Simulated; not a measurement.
# Ti2Si2N2, LC-ωPBE: a self-consistent calculation at fixed positions

Program: an electronic-structure code (development build), plane waves with its own PAW datasets. The cell is a known structure type with other elements put in, at an estimated volume. It was generated, and needn't be a real material.

## Input

Lengths are in Å, energies in eV and positions fractional. Keys for the starting density, mixing and convergence are left out.

```yaml
crystal:
  lattice:
    - [3.616089, 0.0, 0.0]
    - [1.808044, -5.964766, 0.0]
    - [0.0, 0.0, -3.354144]
  atoms:
    - { symbol: Ti, position: [0.1386, 0.7228, 0.75] }
    - { symbol: Ti, position: [0.8614, 0.2772, 0.25] }
    - { symbol: Si, position: [0.4624, 0.0752, 0.75] }
    - { symbol: Si, position: [0.5376, 0.9248, 0.25] }
    - { symbol: "N", position: [0.3357, 0.3286, 0.75] }
    - { symbol: "N", position: [0.6643, 0.6714, 0.25] }
kpoints:
  mp_grid: { grid: [4, 2, 4], shift: [0, 0, 0] }
magnetization:
  spin_polarized: false
scf:
  occupations: { method: fermi_dirac }
hamiltonian:
  pseudopotentials: { kind: paw }
  xc: lc_wpbe
basis:
  ecutwfc: 420
```

## Result

The hybrid ran on the mesh above. Its free energy and density were then corrected to a 5×3×5 mesh, by adding the change that a PBE run showed between the two meshes.

- Free energy: -7037.7107 eV per cell, -1172.9518 eV per atom (its zero depends on the PAW datasets)
- Valence electrons: 42
- k-points at the start of the run: 18
- Spin: not polarised

Electrons near each atom are the smooth valence density's integral over a sphere (radii in Å: Ti 1.40, Si 1.40, N 1.02). The spheres may overlap, only waves up to 11 Å⁻¹ are summed, and the values aren't ionic charges.

| Atom | Electrons |
|---|---|
| Ti 1 | 10.63 |
| Ti 2 | 10.63 |
| Si 3 | 5.95 |
| Si 4 | 5.95 |
| N 5 | 5.15 |
| N 6 | 5.15 |

Long-wave Fourier components of the smooth valence density, as its integral over the cell times exp(-iG·r), in electrons:

| h k l | d, Å | Re | Im |
|---|---|---|---|
| 0 1 0 | 5.965 | -2.52 | 0.00 |
| 1 0 0 | 3.461 | 3.26 | 0.00 |
| 1 1 0 | 3.461 | 3.25 | 0.00 |
| 0 2 0 | 2.982 | -15.7 | 0.00 |
| 0 1 1 | 2.924 | -6.95 | 0.00 |
| 0 1 -1 | 2.924 | 6.95 | 0.00 |
| 1 2 0 | 2.675 | -6.10 | 0.00 |
| 1 -1 0 | 2.675 | -6.13 | 0.00 |
| 1 0 1 | 2.409 | 14.0 | 0.00 |
| 1 0 -1 | 2.409 | -14.0 | 0.00 |
| 1 1 1 | 2.409 | -14.0 | 0.00 |
| 1 1 -1 | 2.409 | 14.0 | 0.00 |
| 0 2 1 | 2.229 | -0.25 | 0.00 |
| 0 2 -1 | 2.229 | 0.25 | 0.00 |

A later search on this cell and these settings reached a lower state, so the state above isn't the ground state.
